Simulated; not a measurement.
# TiCo, PBE +U with spin-orbit coupling: a self-consistent calculation at fixed positions

Program: an electronic-structure code (development build), plane waves with its own PAW datasets. The cell is a known structure type with other elements put in, at an estimated volume. It was generated, and needn't be a real material.

## Input

Lengths are in Å, energies in eV and positions fractional. Keys for the starting density, mixing and convergence are left out.

```yaml
crystal:
  lattice:
    - [2.92436411, 0.0, 0.0]
    - [0.0, 2.92436411, 0.0]
    - [0.0, 0.0, 2.92436411]
  atoms:
    - { symbol: Ti, position: [0.0, 0.0, 0.0], spin: 1, spin_axis: [0.69328, 0.59933, 0.40021] }
    - { symbol: Co, position: [0.5, 0.5, 0.5], spin: 3, spin_axis: [-0.52965, 0.77891, 0.33581] }
kpoints:
  mp_grid: { grid: [6, 6, 6], shift: [0.0, 0.0, 0.0] }
magnetization:
  noncollinear: true
  spin_orbit: true
scf:
  occupations: { method: fermi_dirac }
hamiltonian:
  pseudopotentials: { kind: paw_fr }
  xc: pbe
  hubbard:
    projectors: all-electron-ortho-atomic
    sites:
      - { species: Co, l: d, u_eff: 1.62 }
      - { species: Ti, l: d, u_eff: 2.67 }
basis:
  ecutwfc: 420
```

## Result

- Free energy: -7623.0013 eV per cell, -3811.5006 eV per atom (its zero depends on the PAW datasets)
- Energy extrapolated to zero smearing: -7622.9762 eV per cell
- Valence electrons: 29
- k-points at the start of the run: 112
- Spin: spinor wavefunctions
- Total spin moment of the cell: about (-0.4, 0.6, 0.3) μB

Electrons near each atom are the smooth valence density's integral over a sphere (radii in Å: Ti 1.40, Co 1.39). The spheres may overlap, only waves up to 11 Å⁻¹ are summed, and the values aren't ionic charges. The spin moments are the program's own, under a smooth weight round each atom that overlaps its neighbours', so an atom can show some of a neighbour's spin and they needn't add up to the total.

| Atom | Electrons | Spin moment (x, y, z), μB |
|---|---|---|
| Ti 1 | 11.40 | 0.10, -0.18, -0.08 |
| Co 2 | 17.13 | -0.49, 0.89, 0.39 |

Eigenvalues of the Hubbard occupation matrices (spin and orbital together):

- Ti 1 3d: 0.15 0.15 0.32 0.32 0.33 0.33 0.34 0.34 0.34 0.34
- Co 2 3d: 0.42 0.42 0.84 0.84 0.85 0.90 0.90 0.90 0.92 0.92

Long-wave Fourier components of the smooth valence density, as its integral over the cell times exp(-iG·r), in electrons:

| h k l | d, Å | Re | Im |
|---|---|---|---|
| 0 0 1 | 2.924 | -5.35 | 0.00 |
| 0 1 0 | 2.924 | -5.35 | 0.00 |
| 1 0 0 | 2.924 | -5.35 | 0.00 |
| 0 1 1 | 2.068 | 14.8 | 0.00 |
| 0 1 -1 | 2.068 | 14.8 | 0.00 |
| 1 0 1 | 2.068 | 14.8 | 0.00 |
| 1 0 -1 | 2.068 | 14.8 | 0.00 |
| 1 1 0 | 2.068 | 14.8 | 0.00 |
| 1 -1 0 | 2.068 | 14.8 | 0.00 |
| 1 1 1 | 1.688 | -4.31 | 0.00 |
| 1 1 -1 | 1.688 | -4.31 | 0.00 |
| 1 -1 1 | 1.688 | -4.31 | 0.00 |
| 1 -1 -1 | 1.688 | -4.31 | 0.00 |
| 0 0 2 | 1.462 | 9.61 | 0.00 |

This state isn't known to be the ground state.
